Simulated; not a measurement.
# Ge4Zr2, a composed functional: a self-consistent calculation at fixed positions

Program: an electronic-structure code (development build), plane waves with its own PAW datasets. The cell is strained, with displaced atoms. It was generated, and needn't be a real material.

## Input

Lengths are in Å, energies in eV and positions fractional. Keys for the starting density, mixing and convergence are left out.

```yaml
crystal:
  lattice:
    - [3.658801, -0.056254, 0.037432]
    - [1.940556, -7.808481, 0.061233]
    - [-0.037148, 0.021354, -3.759648]
  atoms:
    - { symbol: Ge, position: [0.781347, 0.495743, 0.736089] }
    - { symbol: Ge, position: [0.222929, 0.491833, 0.222784] }
    - { symbol: Zr, position: [0.13139, 0.792613, 0.735525] }
    - { symbol: Zr, position: [0.948042, 0.193783, 0.242698] }
    - { symbol: Ge, position: [0.440883, 0.109096, 0.783042] }
    - { symbol: Ge, position: [0.583552, 0.880229, 0.219306] }
kpoints:
  mp_grid: { grid: [3, 1, 3], shift: [0, 0, 0] }
magnetization:
  spin_polarized: false
scf:
  occupations: { method: fermi_dirac, width: 0.0189 }
hamiltonian:
  pseudopotentials: { kind: paw }
  xc: { preset: r2scan0, exx: 0.194 }
basis:
  ecutwfc: 500
```

## Result

The hybrid ran on the mesh above. Its free energy and density were then corrected to a 5×3×5 mesh, by adding the change that an r2SCAN run showed between the two meshes.

- Free energy: -25600.7370 eV per cell, -4266.7895 eV per atom (its zero depends on the PAW datasets)
- Valence electrons: 80
- k-points at the start of the run: 5
- Spin: not polarised

Electrons near each atom are the smooth valence density's integral over a sphere (radii in Å: Ge 1.40, Zr 1.40). The spheres may overlap, only waves up to 11 Å⁻¹ are summed, and the values aren't ionic charges.

| Atom | Electrons |
|---|---|
| Ge 1 | 13.13 |
| Ge 2 | 13.14 |
| Zr 3 | 10.10 |
| Zr 4 | 10.15 |
| Ge 5 | 13.39 |
| Ge 6 | 13.35 |

Long-wave Fourier components of the smooth valence density, as its integral over the cell times exp(-iG·r), in electrons:

| h k l | d, Å | Re | Im |
|---|---|---|---|
| 0 1 0 | 7.777 | -0.01 | -0.09 |
| 0 2 0 | 3.889 | 12.4 | 0.84 |
| 0 0 1 | 3.759 | 4.92 | 0.06 |
| 1 1 0 | 3.584 | -13.8 | -1.51 |
| 1 0 0 | 3.537 | -3.75 | -1.52 |
| 0 1 -1 | 3.399 | 1.83 | -0.69 |
| 0 1 1 | 3.370 | 2.65 | -1.19 |
| 1 2 0 | 3.031 | -11.0 | 1.08 |
| 1 -1 0 | 2.948 | -13.5 | 1.87 |
| 0 2 -1 | 2.717 | -10.7 | -1.23 |
| 0 2 1 | 2.688 | 13.6 | 0.44 |
| 1 1 -1 | 2.623 | -10.5 | 0.12 |
| 1 0 -1 | 2.598 | 1.54 | -0.05 |
| 0 3 0 | 2.592 | -35.0 | -4.04 |

This state isn't known to be the ground state.
